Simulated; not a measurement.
# LuN, r2SCAN0: a self-consistent calculation at fixed positions

Program: an electronic-structure code (development build), plane waves with its own PAW datasets. The cell is a known structure type with other elements put in, then strained and with its atoms displaced. It was generated, and needn't be a real material.

## Input

Lengths are in Å, energies in eV and positions fractional. Keys for the starting density, mixing and convergence are left out.

```yaml
crystal:
  lattice:
    - [-0.039519, 2.412266, 2.369107]
    - [2.3751, -0.000243, 2.329831]
    - [2.390287, 2.388176, -0.015429]
  atoms:
    - { symbol: Lu, position: [0.991502, 0.98967, 0.007836] }
    - { symbol: "N", position: [0.499848, 0.473143, 0.526155] }
kpoints:
  mp_grid: { grid: [4, 4, 4], shift: [0, 0, 0] }
magnetization:
  spin_polarized: false
scf:
  occupations: { method: methfessel_paxton, width: 0.0143 }
hamiltonian:
  pseudopotentials: { kind: paw }
  xc: r2scan0
basis:
  ecutwfc: 500
```

## Result

The hybrid ran on the mesh above. Its free energy and density were then corrected to a 6×7×6 mesh, by adding the change that an r2SCAN run showed between the two meshes.

- Free energy: -15127.6968 eV per cell, -7563.8484 eV per atom (its zero depends on the PAW datasets)
- Valence electrons: 30
- k-points at the start of the run: 36
- Spin: not polarised

Electrons near each atom are the smooth valence density's integral over a sphere (radii in Å: Lu 1.40, N 1.02). The spheres may overlap, only waves up to 11 Å⁻¹ are summed, and the values aren't ionic charges.

| Atom | Electrons |
|---|---|
| Lu 1 | 23.06 |
| N 2 | 4.95 |

Long-wave Fourier components of the smooth valence density, as the integral over the cell of the density times exp(-iG·r), in electrons:

| h k l | d, Å | Re | Im |
|---|---|---|---|
| 1 0 0 | 2.795 | 13.1 | 0.88 |
| 0 0 1 | 2.758 | 13.1 | -0.26 |
| 1 1 1 | 2.734 | 13.0 | 1.11 |
| 0 1 0 | 2.734 | 13.0 | 0.51 |
| 0 1 1 | 2.402 | 17.7 | 0.24 |
| 1 0 1 | 2.400 | 17.6 | -0.41 |
| 1 1 0 | 2.357 | 17.2 | 2.19 |
| 1 -1 0 | 1.706 | 11.8 | -0.36 |
| 1 0 -1 | 1.702 | 11.7 | 1.30 |
| 2 1 1 | 1.690 | 11.6 | 1.26 |
| 1 1 2 | 1.689 | 11.6 | -0.02 |
| 0 1 -1 | 1.673 | 11.3 | 1.60 |
| 1 2 1 | 1.663 | 11.3 | 1.57 |
| 1 -1 -1 | 1.460 | 7.33 | 0.31 |

This state isn't known to be the ground state.
